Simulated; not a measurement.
# Ag2Zn, PBE0: a self-consistent calculation at fixed positions

Program: an electronic-structure code (development build), plane waves with its own PAW datasets. The cell is a crystal's, with a point defect. It was generated, and needn't be a real material.

## Input

Lengths are in Å, energies in eV and positions fractional. Keys for the starting density, mixing and convergence are left out.

```yaml
crystal:
  lattice:
    - [6.309246, 3.1e-05, -3.3e-05]
    - [1.5e-05, 3.154731, -1.1e-05]
    - [-1.7e-05, -1.1e-05, 3.154643]
  atoms:
    - { symbol: Ag, position: [0.987918, 0.993476, 0.009998] }
    - { symbol: Ag, position: [0.518191, 0.011642, 0.982928] }
    - { symbol: Zn, position: [0.241175, 0.490723, 0.504849] }
kpoints:
  mp_grid: { grid: [2, 4, 4], shift: [0, 0, 0] }
magnetization:
  spin_polarized: false
scf:
  occupations: { method: fermi_dirac }
hamiltonian:
  pseudopotentials: { kind: paw }
  xc: pbe0
basis:
  ecutwfc: 420
```

## Result

The hybrid ran on the mesh above. Its free energy and density were then corrected to a 3×6×6 mesh, by adding the change that a PBE run showed between the two meshes.

- Free energy: -18504.8634 eV per cell, -6168.2878 eV per atom (its zero depends on the PAW datasets)
- Valence electrons: 50
- k-points at the start of the run: 20
- Spin: not polarised

Electrons near each atom are the smooth valence density's integral over a sphere (radii in Å: Ag 1.40, Zn 1.40). The spheres may overlap, only waves up to 11 Å⁻¹ are summed, and the values aren't ionic charges.

| Atom | Electrons |
|---|---|
| Ag 1 | 18.00 |
| Ag 2 | 17.94 |
| Zn 3 | 11.18 |

Long-wave Fourier components of the smooth valence density, as its integral over the cell times exp(-iG·r), in electrons:

| h k l | d, Å | Re | Im |
|---|---|---|---|
| 1 0 0 | 6.309 | 0.66 | -7.60 |
| 0 1 0 | 3.155 | 17.5 | -0.93 |
| 0 0 1 | 3.155 | 17.4 | 0.85 |
| 2 0 0 | 3.155 | 17.1 | -1.96 |
| 1 1 0 | 2.822 | -0.80 | 11.6 |
| 1 -1 0 | 2.822 | 0.02 | 8.96 |
| 1 0 -1 | 2.822 | -0.53 | 12.3 |
| 1 0 1 | 2.822 | -0.21 | 8.28 |
| 0 1 -1 | 2.231 | 26.0 | -0.11 |
| 2 1 0 | 2.231 | 25.5 | 0.16 |
| 0 1 1 | 2.231 | 26.2 | 0.31 |
| 2 -1 0 | 2.231 | 26.1 | -0.06 |
| 2 0 -1 | 2.231 | 25.4 | -0.14 |
| 2 0 1 | 2.231 | 26.1 | 0.25 |

This state isn't known to be the ground state.
